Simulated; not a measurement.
# TaPd3, PBE: a self-consistent calculation at fixed positions

Program: an electronic-structure code (development build), plane waves with its own PAW datasets. The cell is a known structure type with other elements put in, at an estimated volume. It was generated, and needn't be a real material.

## Input

Lengths are in Å, energies in eV and positions fractional. Keys for the starting density, mixing and convergence are left out.

```yaml
crystal:
  lattice:
    - [0.0, 3.837443, 0.0]
    - [3.837443, 0.0, 0.0]
    - [1.918721, 1.918721, -4.265923]
  atoms:
    - { symbol: Ta, position: [0.5, 0.5, 0.0] }
    - { symbol: Pd, position: [0.0, 0.0, 0.0] }
    - { symbol: Pd, position: [0.75, 0.25, 0.5] }
    - { symbol: Pd, position: [0.25, 0.75, 0.5] }
kpoints:
  mp_grid: { grid: [5, 5, 4], shift: [0.5, 0.5, 0.0] }
magnetization:
  spin_polarized: false
scf:
  occupations: { method: fermi_dirac }
  lower_state_search: "off"
hamiltonian:
  pseudopotentials: { kind: paw }
  xc: pbe
basis:
  ecutwfc: 420
```

## Result

- Free energy: -30852.6089 eV per cell, -7713.1522 eV per atom (its zero depends on the PAW datasets)
- Energy extrapolated to zero smearing: -30852.5736 eV per cell
- Valence electrons: 67
- k-points at the start of the run: 33
- Spin: not polarised

Electrons near each atom are the smooth valence density's integral over a sphere (radii in Å: Ta 1.40, Pd 1.40). The spheres may overlap, only waves up to 11 Å⁻¹ are summed, and the values aren't ionic charges.

| Atom | Electrons |
|---|---|
| Ta 1 | 11.02 |
| Pd 2 | 17.50 |
| Pd 3 | 17.44 |
| Pd 4 | 17.44 |

Long-wave Fourier components of the smooth valence density, as its integral over the cell times exp(-iG·r), in electrons:

| h k l | d, Å | Re | Im |
|---|---|---|---|
| 0 0 1 | 4.266 | -5.48 | 0.00 |
| 0 1 1 | 3.500 | 5.35 | 0.00 |
| 1 0 1 | 3.500 | 5.35 | 0.00 |
| 0 1 0 | 3.500 | 5.35 | 0.00 |
| 1 0 0 | 3.500 | 5.35 | 0.00 |
| 1 1 1 | 2.713 | -4.97 | 0.00 |
| 1 -1 0 | 2.713 | -4.98 | 0.00 |
| 1 1 0 | 2.290 | 31.0 | 0.00 |
| 1 -1 1 | 2.290 | 31.0 | 0.00 |
| 1 -1 -1 | 2.290 | 31.0 | 0.00 |
| 1 1 2 | 2.290 | 31.0 | 0.00 |
| 0 1 2 | 2.285 | 4.48 | 0.00 |
| 0 1 -1 | 2.285 | 4.48 | 0.00 |
| 1 0 2 | 2.285 | 4.48 | 0.00 |

This state isn't known to be the ground state.
